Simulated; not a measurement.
# YIr3Ga, r2SCAN: a self-consistent calculation at fixed positions

Program: an electronic-structure code (development build), plane waves with its own PAW datasets. The cell is a known structure type with other elements put in, at an estimated volume. It was generated, and needn't be a real material.

## Input

Lengths are in Å, energies in eV and positions fractional. Keys for the starting density, mixing and convergence are left out.

```yaml
crystal:
  lattice:
    - [4.482242, 0.0, 0.0]
    - [0.0, 4.482242, 0.0]
    - [0.0, 0.0, 4.482242]
  atoms:
    - { symbol: "Y", position: [0.0, 0.0, 0.0] }
    - { symbol: Ir, position: [0.0, 0.5, 0.5] }
    - { symbol: Ir, position: [0.5, 0.0, 0.5] }
    - { symbol: Ir, position: [0.5, 0.5, 0.0] }
    - { symbol: Ga, position: [0.5, 0.5, 0.5] }
kpoints:
  mp_grid: { grid: [4, 4, 4], shift: [0.0, 0.0, 0.0] }
magnetization:
  spin_polarized: false
scf:
  occupations: { method: fermi_dirac }
  lower_state_search: "off"
hamiltonian:
  pseudopotentials: { kind: paw }
  xc: r2scan
basis:
  ecutwfc: 500
```

## Result

- Free energy: -43495.3784 eV per cell, -8699.0757 eV per atom (its zero depends on the PAW datasets)
- Energy extrapolated to zero smearing: -43495.3358 eV per cell
- Valence electrons: 75
- k-points at the start of the run: 10
- Spin: not polarised

Electrons near each atom are the smooth valence density's integral over a sphere (radii in Å: Y 1.40, Ir 1.40, Ga 1.40). The spheres may overlap, only waves up to 11 Å⁻¹ are summed, and the values aren't ionic charges.

| Atom | Electrons |
|---|---|
| Y 1 | 8.66 |
| Ir 2 | 16.06 |
| Ir 3 | 16.06 |
| Ir 4 | 16.06 |
| Ga 5 | 14.11 |

Long-wave Fourier components of the smooth valence density, as its integral over the cell times exp(-iG·r), in electrons:

| h k l | d, Å | Re | Im |
|---|---|---|---|
| 0 0 1 | 4.482 | -16.6 | 0.00 |
| 0 1 0 | 4.482 | -16.6 | 0.00 |
| 1 0 0 | 4.482 | -16.6 | 0.00 |
| 0 1 1 | 3.169 | 4.31 | 0.00 |
| 0 1 -1 | 3.169 | 4.31 | 0.00 |
| 1 0 1 | 3.169 | 4.31 | 0.00 |
| 1 0 -1 | 3.169 | 4.31 | 0.00 |
| 1 1 0 | 3.169 | 4.31 | 0.00 |
| 1 -1 0 | 3.169 | 4.31 | 0.00 |
| 1 1 1 | 2.588 | 21.3 | 0.00 |
| 1 1 -1 | 2.588 | 21.3 | 0.00 |
| 1 -1 1 | 2.588 | 21.3 | 0.00 |
| 1 -1 -1 | 2.588 | 21.3 | 0.00 |
| 0 0 2 | 2.241 | 31.7 | 0.00 |

This state isn't known to be the ground state.
